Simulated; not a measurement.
# Ag4Hg2S4, PBE: a self-consistent calculation at fixed positions

Program: an electronic-structure code (development build), plane waves with its own PAW datasets. The cell is strained, with displaced atoms. It was generated, and needn't be a real material.

## Input

Lengths are in Å, energies in eV and positions fractional. Keys for the starting density, mixing and convergence are left out.

```yaml
crystal:
  lattice:
    - [4.03586, -0.015595, 0.0057]
    - [-0.030905, 7.959816, -0.020243]
    - [-1.926757, -0.008425, 6.260273]
  atoms:
    - { symbol: Ag, position: [0.689804, 0.157843, 0.430968] }
    - { symbol: Ag, position: [0.376249, 0.640859, 0.104972] }
    - { symbol: Ag, position: [0.418092, 0.836748, 0.613137] }
    - { symbol: Ag, position: [0.616491, 0.327776, 0.95902] }
    - { symbol: Hg, position: [0.015027, 0.98925, 0.001663] }
    - { symbol: Hg, position: [0.953265, 0.477219, 0.516746] }
    - { symbol: S, position: [0.233265, 0.37338, 0.250202] }
    - { symbol: S, position: [0.799691, 0.8787, 0.298829] }
    - { symbol: S, position: [0.810461, 0.654204, 0.745325] }
    - { symbol: S, position: [0.233908, 0.145356, 0.742761] }
kpoints:
  mp_grid: { grid: [5, 3, 3], shift: [0.0, 0.0, 0.5] }
magnetization:
  spin_polarized: false
scf:
  occupations: { method: fermi_dirac }
  lower_state_search: "off"
hamiltonian:
  pseudopotentials: { kind: paw }
  xc: pbe
basis:
  ecutwfc: 420
```

## Result

- Free energy: -61596.6869 eV per cell, -6159.6687 eV per atom (its zero depends on the PAW datasets)
- Energy extrapolated to zero smearing: -61596.6857 eV per cell
- Valence electrons: 140
- k-points at the start of the run: 23
- Spin: not polarised

Electrons near each atom are the smooth valence density's integral over a sphere (radii in Å: Ag 1.40, Hg 1.40, S 1.32). The spheres may overlap, only waves up to 11 Å⁻¹ are summed, and the values aren't ionic charges.

| Atom | Electrons |
|---|---|
| Ag 1 | 18.09 |
| Ag 2 | 17.99 |
| Ag 3 | 18.18 |
| Ag 4 | 18.08 |
| Hg 5 | 18.55 |
| Hg 6 | 18.72 |
| S 7 | 5.34 |
| S 8 | 5.28 |
| S 9 | 5.61 |
| S 10 | 5.41 |

Long-wave Fourier components of the smooth valence density, as its integral over the cell times exp(-iG·r), in electrons:

| h k l | d, Å | Re | Im |
|---|---|---|---|
| 0 1 0 | 7.960 | -0.15 | -2.94 |
| 0 0 1 | 6.263 | -0.20 | -0.25 |
| 0 1 -1 | 4.934 | 5.51 | -3.92 |
| 0 1 1 | 4.910 | -1.54 | 4.86 |
| 0 2 0 | 3.980 | 3.00 | 3.86 |
| 1 0 0 | 3.859 | -7.38 | 8.42 |
| 1 0 -1 | 3.823 | -5.00 | -11.3 |
| 1 -1 0 | 3.485 | -20.9 | 5.26 |
| 1 1 0 | 3.460 | 26.2 | -3.49 |
| 1 -1 -1 | 3.454 | 26.3 | -6.13 |
| 1 1 -1 | 3.438 | 23.4 | 20.1 |
| 0 2 -1 | 3.367 | 13.3 | 2.67 |
| 0 2 1 | 3.351 | -11.8 | -3.02 |
| 0 0 2 | 3.131 | 39.7 | -10.9 |

This state isn't known to be the ground state.
